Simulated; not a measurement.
# Be2Ag6S4, r2SCAN: a self-consistent calculation at fixed positions

Program: an electronic-structure code (development build), plane waves with its own PAW datasets. The cell is a known structure type with other elements put in, then strained and with its atoms displaced. It was generated, and needn't be a real material.

## Input

Lengths are in Å, energies in eV and positions fractional. Keys for the starting density, mixing and convergence are left out.

```yaml
crystal:
  lattice:
    - [0.015411, 3.917355, 0.006822]
    - [7.390919, -1.929629, 0.014361]
    - [3.073313, -0.000764, -7.424712]
  atoms:
    - { symbol: Be, position: [0.124436, 0.283218, 0.880072] }
    - { symbol: Be, position: [0.821926, 0.714156, 0.063423] }
    - { symbol: Ag, position: [0.566893, 0.137495, 0.372436] }
    - { symbol: Ag, position: [0.362343, 0.826634, 0.624549] }
    - { symbol: S, position: [0.522178, 0.020403, 0.755644] }
    - { symbol: S, position: [0.431865, 0.942207, 0.234922] }
    - { symbol: Ag, position: [0.034676, 0.110769, 0.55965] }
    - { symbol: Ag, position: [0.939041, 0.885011, 0.388248] }
    - { symbol: S, position: [0.189366, 0.366594, 0.328177] }
    - { symbol: S, position: [0.742125, 0.570633, 0.68402] }
    - { symbol: Ag, position: [0.704169, 0.368595, 0.535335] }
    - { symbol: Ag, position: [0.36868, 0.589849, 0.432596] }
kpoints:
  mp_grid: { grid: [5, 3, 3], shift: [0.5, 0.0, 0.0] }
magnetization:
  spin_polarized: false
scf:
  occupations: { method: fermi_dirac }
  lower_state_search: "off"
hamiltonian:
  pseudopotentials: { kind: paw }
  xc: r2scan
basis:
  ecutwfc: 500
```

## Result

- Free energy: -49418.9044 eV per cell, -4118.2420 eV per atom (its zero depends on the PAW datasets)
- Energy extrapolated to zero smearing: -49418.8151 eV per cell
- Valence electrons: 142
- k-points at the start of the run: 23
- Spin: not polarised

Electrons near each atom are the smooth valence density's integral over a sphere (radii in Å: Be 1.31, Ag 1.40, S 1.32). The spheres may overlap, only waves up to 11 Å⁻¹ are summed, and the values aren't ionic charges.

| Atom | Electrons |
|---|---|
| Be 1 | 0.97 |
| Be 2 | 0.97 |
| Ag 3 | 18.97 |
| Ag 4 | 18.71 |
| S 5 | 5.72 |
| S 6 | 5.86 |
| Ag 7 | 19.03 |
| Ag 8 | 18.77 |
| S 9 | 6.00 |
| S 10 | 5.49 |
| Ag 11 | 18.77 |
| Ag 12 | 18.73 |

Long-wave Fourier components of the smooth valence density, as its integral over the cell times exp(-iG·r), in electrons:

| h k l | d, Å | Re | Im |
|---|---|---|---|
| 0 0 1 | 7.432 | -89.1 | -7.89 |
| 0 1 0 | 6.843 | 20.4 | -1.37 |
| 0 1 1 | 6.388 | -11.0 | 1.66 |
| 0 1 -1 | 4.287 | -3.47 | 7.39 |
| 0 1 2 | 3.957 | -8.30 | -8.45 |
| 1 0 0 | 3.775 | -13.9 | -0.17 |
| 1 -1 0 | 3.757 | -8.51 | 0.61 |
| 0 0 2 | 3.716 | 24.2 | 9.10 |
| 0 2 1 | 3.685 | -6.29 | -3.02 |
| 1 0 1 | 3.513 | 6.56 | -0.09 |
| 1 -1 -1 | 3.509 | -0.65 | 5.46 |
| 0 2 0 | 3.421 | 5.36 | 1.15 |
| 1 0 -1 | 3.235 | 2.51 | -2.14 |
| 1 -1 1 | 3.217 | 1.13 | -8.04 |

This state isn't known to be the ground state.
